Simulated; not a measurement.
# Cd2Cl2O2H2, a composed functional: a self-consistent calculation at fixed positions

Program: an electronic-structure code (development build), plane waves with its own PAW datasets. The cell is strained, with displaced atoms. It was generated, and needn't be a real material.

## Input

Lengths are in Å, energies in eV and positions fractional. Keys for the starting density, mixing and convergence are left out.

```yaml
crystal:
  lattice:
    - [1.836593, 3.099826, -0.033736]
    - [-1.72924, 3.037845, -0.075899]
    - [0.118312, -0.177614, 9.912698]
  atoms:
    - { symbol: Cd, position: [0.340232, 0.329004, 0.000527] }
    - { symbol: Cd, position: [0.665575, 0.671684, 0.500292] }
    - { symbol: Cl, position: [0.334373, 0.335818, 0.340853] }
    - { symbol: Cl, position: [0.658379, 0.674045, 0.835703] }
    - { symbol: O, position: [0.008226, 0.99951, 0.100724] }
    - { symbol: O, position: [0.999682, 0.011784, 0.600742] }
    - { symbol: H, position: [0.005411, 0.992724, 0.00179] }
    - { symbol: H, position: [0.997415, 0.999856, 0.501208] }
kpoints:
  mp_grid: { grid: [6, 6, 2], shift: [0.5, 0.0, 0.5] }
magnetization:
  spin_polarized: false
scf:
  occupations: { method: fermi_dirac, width: 0.0391 }
  lower_state_search: "off"
hamiltonian:
  pseudopotentials: { kind: paw }
  xc: { exchange: r2scan, correlation: pbe }
basis:
  ecutwfc: 500
```

## Result

- Free energy: -19874.1313 eV per cell, -2484.2664 eV per atom (its zero depends on the PAW datasets)
- Energy extrapolated to zero smearing: -19874.1313 eV per cell
- Valence electrons: 68
- k-points at the start of the run: 36
- Spin: not polarised

Electrons near each atom are the smooth valence density's integral over a sphere (radii in Å: Cd 1.40, Cl 1.28, O 0.95, H 0.66). The spheres may overlap, only waves up to 11 Å⁻¹ are summed, and the values aren't ionic charges.

| Atom | Electrons |
|---|---|
| Cd 1 | 18.77 |
| Cd 2 | 18.79 |
| Cl 3 | 6.31 |
| Cl 4 | 6.29 |
| O 5 | 5.83 |
| O 6 | 5.83 |
| H 7 | 1.11 |
| H 8 | 1.10 |

Long-wave Fourier components of the smooth valence density, as its integral over the cell times exp(-iG·r), in electrons:

| h k l | d, Å | Re | Im |
|---|---|---|---|
| 0 0 1 | 9.906 | -0.18 | 0.09 |
| 0 0 2 | 4.953 | 33.6 | -0.89 |
| 0 0 3 | 3.302 | -0.05 | -0.45 |
| 1 0 0 | 3.130 | -7.96 | -0.07 |
| 1 1 0 | 3.066 | -7.07 | -0.21 |
| 0 1 0 | 3.034 | -6.19 | -0.15 |
| 1 0 1 | 2.987 | -5.66 | -20.1 |
| 1 0 -1 | 2.982 | 4.75 | -19.8 |
| 1 1 -1 | 2.959 | -4.71 | 20.0 |
| 0 1 -1 | 2.934 | 4.99 | -20.0 |
| 1 1 1 | 2.899 | 5.52 | 19.6 |
| 0 1 1 | 2.870 | -4.60 | -19.5 |
| 1 1 -2 | 2.650 | -7.21 | 10.6 |
| 1 0 2 | 2.649 | -8.17 | -10.5 |

This state isn't known to be the ground state.
